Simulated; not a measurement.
# Ge12Lu12Ru8, a composed functional: a self-consistent calculation at fixed positions

Program: an electronic-structure code (development build), plane waves with its own PAW datasets. The cell is a slab in vacuum. It was generated, and needn't be a real material.

## Input

Lengths are in Å, energies in eV and positions fractional. Keys for the starting density, mixing and convergence are left out.

```yaml
crystal:
  lattice:
    - [14.265314, 0.0, 0.0]
    - [0.602017, 5.352758, 0.0]
    - [0.0, 0.0, 23.95245221]
  atoms:
    - { symbol: Ge, position: [0.709381, 0.140562, 0.42643233] }
    - { symbol: Ge, position: [0.636587, 0.902098, 0.59079759] }
    - { symbol: Ge, position: [0.176639, 0.481124, 0.46068852] }
    - { symbol: Ge, position: [0.116589, 0.213961, 0.61336161] }
    - { symbol: Lu, position: [0.884581, 0.117842, 0.35486972] }
    - { symbol: Lu, position: [0.816673, 0.913222, 0.51679782] }
    - { symbol: Lu, position: [0.362621, 0.685122, 0.42545229] }
    - { symbol: Lu, position: [0.280494, 0.424851, 0.5711852] }
    - { symbol: Lu, position: [0.095566, 0.770474, 0.36628845] }
    - { symbol: Lu, position: [0.019817, 0.489909, 0.52160953] }
    - { symbol: Lu, position: [0.541106, 0.930346, 0.46759344] }
    - { symbol: Lu, position: [0.478209, 0.645373, 0.63632284] }
    - { symbol: Ru, position: [0.81916, 0.373681, 0.47334778] }
    - { symbol: Ru, position: [0.754299, 0.064266, 0.63351583] }
    - { symbol: Ru, position: [0.343982, 0.186604, 0.46430792] }
    - { symbol: Ru, position: [0.264406, 0.9076, 0.60753388] }
    - { symbol: Ru, position: [0.058178, 0.210548, 0.41473801] }
    - { symbol: Ru, position: [0.00187, 0.957676, 0.56606048] }
    - { symbol: Ru, position: [0.563515, 0.431016, 0.43833029] }
    - { symbol: Ru, position: [0.462038, 0.16955, 0.5746096] }
    - { symbol: Ge, position: [0.92708, 0.645129, 0.41576482] }
    - { symbol: Ge, position: [0.84395, 0.350011, 0.5715421] }
    - { symbol: Ge, position: [0.447563, 0.151466, 0.38111647] }
    - { symbol: Ge, position: [0.368633, 0.907179, 0.53981229] }
    - { symbol: Ge, position: [0.962051, 0.016595, 0.46373227] }
    - { symbol: Ge, position: [0.887763, 0.804111, 0.62391327] }
    - { symbol: Ge, position: [0.523556, 0.70632, 0.35790915] }
    - { symbol: Ge, position: [0.456817, 0.41399, 0.49935923] }
    - { symbol: Lu, position: [0.72998, 0.619488, 0.38660745] }
    - { symbol: Lu, position: [0.658203, 0.357861, 0.54218253] }
    - { symbol: Lu, position: [0.103091, 0.713482, 0.64513028] }
    - { symbol: Lu, position: [0.181795, 0.961796, 0.51427647] }
kpoints:
  mp_grid: { grid: [2, 4, 1], shift: [0.5, 0.0, 0.0] }
magnetization:
  spin_polarized: false
scf:
  occupations: { method: fermi_dirac, width: 0.0834 }
  lower_state_search: "off"
hamiltonian:
  pseudopotentials: { kind: paw }
  xc: { exchange: slater, correlation: pbe }
efield:
  axis: 3
  dipole_correction: true
basis:
  ecutwfc: 420
```

## Result

- Free energy: -268755.3674 eV per cell, -8398.6052 eV per atom (its zero depends on the PAW datasets)
- Energy extrapolated to zero smearing: -268755.1015 eV per cell
- Valence electrons: 596
- k-points at the start of the run: 4
- Spin: not polarised

Electrons near each atom are the smooth valence density's integral over a sphere (radii in Å: Ge 1.40, Lu 1.40, Ru 1.40). The spheres may overlap, only waves up to 11 Å⁻¹ are summed, and the values aren't ionic charges.

| Atom | Electrons |
|---|---|
| Ge 1 | 13.31 |
| Ge 2 | 13.21 |
| Ge 3 | 13.12 |
| Ge 4 | 13.21 |
| Lu 5 | 22.81 |
| Lu 6 | 23.22 |
| Lu 7 | 23.08 |
| Lu 8 | 23.06 |
| Lu 9 | 22.89 |
| Lu 10 | 23.06 |
| Lu 11 | 23.12 |
| Lu 12 | 22.72 |
| Ru 13 | 15.48 |
| Ru 14 | 15.31 |
| Ru 15 | 15.48 |
| Ru 16 | 15.49 |
| Ru 17 | 15.36 |
| Ru 18 | 15.44 |
| Ru 19 | 15.67 |
| Ru 20 | 15.45 |
| Ge 21 | 13.16 |
| Ge 22 | 13.13 |
| Ge 23 | 12.99 |
| Ge 24 | 13.96 |
| Ge 25 | 13.73 |
| Ge 26 | 13.26 |
| Ge 27 | 12.96 |
| Ge 28 | 14.17 |
| Lu 29 | 22.95 |
| Lu 30 | 23.06 |
| Lu 31 | 23.01 |
| Lu 32 | 23.17 |

Long-wave Fourier components of the smooth valence density, as its integral over the cell times exp(-iG·r), in electrons:

| h k l | d, Å | Re | Im |
|---|---|---|---|
| 0 0 1 | 23.953 | -502 | 4.04 |
| 1 0 0 | 14.176 | 13.5 | 3.28 |
| 1 0 1 | 12.200 | 20.1 | -1.16 |
| 1 0 -1 | 12.200 | -31.9 | -0.54 |
| 0 0 2 | 11.976 | 277 | -6.59 |
| 1 0 2 | 9.149 | -45.2 | -7.47 |
| 1 0 -2 | 9.149 | 25.5 | -1.26 |
| 0 0 3 | 7.984 | -45.5 | 6.82 |
| 2 0 0 | 7.088 | 28.9 | 9.21 |
| 1 0 3 | 6.957 | 42.3 | 18.8 |
| 1 0 -3 | 6.957 | -4.94 | -2.93 |
| 2 0 1 | 6.797 | -5.01 | -30.0 |
| 2 0 -1 | 6.797 | -32.3 | 6.92 |
| 2 0 2 | 6.100 | -19.3 | 45.4 |

This state isn't known to be the ground state.
